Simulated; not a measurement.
# Hg3Si2S8Cr2, r2SCAN: a self-consistent calculation at fixed positions

Program: an electronic-structure code (development build), plane waves with its own PAW datasets. The cell is a known structure type with other elements put in, then strained and with its atoms displaced. It was generated, and needn't be a real material.

## Input

Lengths are in Å, energies in eV and positions fractional. Keys for the starting density, mixing and convergence are left out.

```yaml
crystal:
  lattice:
    - [4.678656, 4.035259, -0.028453]
    - [4.609625, -3.95604, -0.008422]
    - [0.79331, 0.029527, -9.169536]
  atoms:
    - { symbol: Hg, position: [0.64214, 0.339421, 0.493356] }
    - { symbol: Hg, position: [0.091441, 0.888776, 0.51595] }
    - { symbol: Hg, position: [0.471232, 0.511813, 0.03374] }
    - { symbol: Si, position: [0.083394, 0.431588, 0.278055] }
    - { symbol: Si, position: [0.566882, 0.860153, 0.709099] }
    - { symbol: S, position: [0.252874, 0.228731, 0.476536] }
    - { symbol: S, position: [0.738125, 0.822298, 0.548583] }
    - { symbol: S, position: [0.251648, 0.209948, 0.042569] }
    - { symbol: S, position: [0.741556, 0.758732, 0.926719] }
    - { symbol: S, position: [0.706387, 0.446266, 0.245793] }
    - { symbol: S, position: [0.603536, 0.235342, 0.723164] }
    - { symbol: S, position: [0.185549, 0.753885, 0.273943] }
    - { symbol: S, position: [0.214584, 0.863631, 0.727902] }
    - { symbol: Cr, position: [0.599553, 0.935605, 0.251665] }
    - { symbol: Cr, position: [0.118026, 0.415359, 0.73864] }
kpoints:
  mp_grid: { grid: [3, 3, 2], shift: [0.0, 0.0, 0.0] }
magnetization:
  spin_polarized: false
scf:
  occupations: { method: fermi_dirac }
  lower_state_search: "off"
hamiltonian:
  pseudopotentials: { kind: paw }
  xc: r2scan
basis:
  ecutwfc: 500
```

## Result

- Free energy: -56763.0051 eV per cell, -3784.2003 eV per atom (its zero depends on the PAW datasets)
- Energy extrapolated to zero smearing: -56762.8265 eV per cell
- Valence electrons: 144
- k-points at the start of the run: 10
- Spin: not polarised

Electrons near each atom are the smooth valence density's integral over a sphere (radii in Å: Hg 1.40, Si 1.40, S 1.32, Cr 1.40). The spheres may overlap, only waves up to 11 Å⁻¹ are summed, and the values aren't ionic charges.

| Atom | Electrons |
|---|---|
| Hg 1 | 18.89 |
| Hg 2 | 19.13 |
| Hg 3 | 18.63 |
| Si 4 | 3.29 |
| Si 5 | 4.34 |
| S 6 | 5.42 |
| S 7 | 5.97 |
| S 8 | 5.14 |
| S 9 | 5.22 |
| S 10 | 5.44 |
| S 11 | 5.54 |
| S 12 | 5.45 |
| S 13 | 5.68 |
| Cr 14 | 12.60 |
| Cr 15 | 12.60 |

Long-wave Fourier components of the smooth valence density, as its integral over the cell times exp(-iG·r), in electrons:

| h k l | d, Å | Re | Im |
|---|---|---|---|
| 0 0 1 | 9.166 | -24.4 | -1.13 |
| 1 0 0 | 6.097 | -17.6 | -2.09 |
| 0 1 0 | 5.997 | -9.94 | -0.90 |
| 1 0 1 | 5.231 | -9.43 | 10.3 |
| 0 1 1 | 5.149 | -15.8 | 0.28 |
| 1 0 -1 | 4.935 | -29.4 | -21.6 |
| 0 1 -1 | 4.897 | -26.4 | 9.16 |
| 1 1 0 | 4.625 | 17.2 | 9.51 |
| 0 0 2 | 4.583 | 17.1 | -11.7 |
| 1 1 1 | 4.287 | -17.9 | -8.38 |
| 1 -1 0 | 3.995 | 9.74 | -12.2 |
| 1 1 -1 | 3.987 | -11.9 | -0.74 |
| 1 0 2 | 3.780 | -13.0 | 5.74 |
| 0 1 2 | 3.742 | -6.92 | -2.60 |

This state isn't known to be the ground state.
